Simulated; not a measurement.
# CdRb2Se2O6, PBE: a self-consistent calculation at fixed positions

Program: an electronic-structure code (development build), plane waves with its own PAW datasets. The cell matches entry 1560328 of the Crystallography Open Database, at 0.998 times its volume per atom.

## Input

Lengths are in Å, energies in eV and positions fractional. Keys for the starting density, mixing and convergence are left out.

```yaml
crystal:
  lattice:
    - [5.746271, 0.0, 0.0]
    - [-2.873135, 4.976421, 0.0]
    - [-2.873135, 1.658807, 6.551576]
  atoms:
    - { symbol: Cd, position: [0.0, 0.0, 0.0] }
    - { symbol: Rb, position: [0.8038, 0.1962, 0.4113] }
    - { symbol: Rb, position: [0.1962, 0.8038, 0.5887] }
    - { symbol: Se, position: [0.62695, 0.37305, 0.88075] }
    - { symbol: Se, position: [0.37305, 0.62695, 0.11925] }
    - { symbol: O, position: [0.74441, 0.25559, 0.77203] }
    - { symbol: O, position: [0.74441, 0.71679, 0.77203] }
    - { symbol: O, position: [0.28321, 0.25559, 0.77203] }
    - { symbol: O, position: [0.25559, 0.74441, 0.22797] }
    - { symbol: O, position: [0.71679, 0.74441, 0.22797] }
    - { symbol: O, position: [0.25559, 0.28321, 0.22797] }
kpoints:
  mp_grid: { grid: [4, 4, 3], shift: [0.0, 0.0, 0.0] }
magnetization:
  spin_polarized: false
scf:
  occupations: { method: fermi_dirac }
  lower_state_search: "off"
hamiltonian:
  pseudopotentials: { kind: paw }
  xc: pbe
basis:
  ecutwfc: 420
```

## Result

- Free energy: -29130.8744 eV per cell, -2648.2613 eV per atom (its zero depends on the PAW datasets)
- Energy extrapolated to zero smearing: -29130.8744 eV per cell
- Valence electrons: 106
- k-points at the start of the run: 17
- Spin: not polarised

Electrons near each atom are the smooth valence density's integral over a sphere (radii in Å: Cd 1.40, Rb 1.40, Se 1.40, O 0.95). The spheres may overlap, only waves up to 11 Å⁻¹ are summed, and the values aren't ionic charges.

| Atom | Electrons |
|---|---|
| Cd 1 | 18.64 |
| Rb 2 | 7.47 |
| Rb 3 | 7.47 |
| Se 4 | 17.00 |
| Se 5 | 17.00 |
| O 6 | 5.76 |
| O 7 | 5.76 |
| O 8 | 5.76 |
| O 9 | 5.76 |
| O 10 | 5.76 |
| O 11 | 5.76 |

Long-wave Fourier components of the smooth valence density, as its integral over the cell times exp(-iG·r), in electrons:

| h k l | d, Å | Re | Im |
|---|---|---|---|
| 0 0 1 | 6.552 | 31.3 | 0.00 |
| 0 1 0 | 4.824 | -0.52 | 0.00 |
| 1 0 0 | 4.824 | -0.52 | 0.00 |
| 1 -1 -1 | 4.824 | -0.54 | 0.00 |
| 0 1 1 | 4.440 | 16.5 | 0.00 |
| 1 0 -1 | 4.440 | 16.5 | 0.00 |
| 1 -1 0 | 4.440 | 16.5 | 0.00 |
| 0 1 -1 | 3.497 | -16.4 | 0.00 |
| 1 0 1 | 3.497 | -16.4 | 0.00 |
| 1 -1 -2 | 3.497 | -16.4 | 0.00 |
| 0 0 2 | 3.276 | -7.21 | 0.00 |
| 0 1 2 | 3.085 | 41.3 | 0.00 |
| 1 0 -2 | 3.085 | 41.3 | 0.00 |
| 1 -1 1 | 3.085 | 41.3 | 0.00 |

This state isn't known to be the ground state.
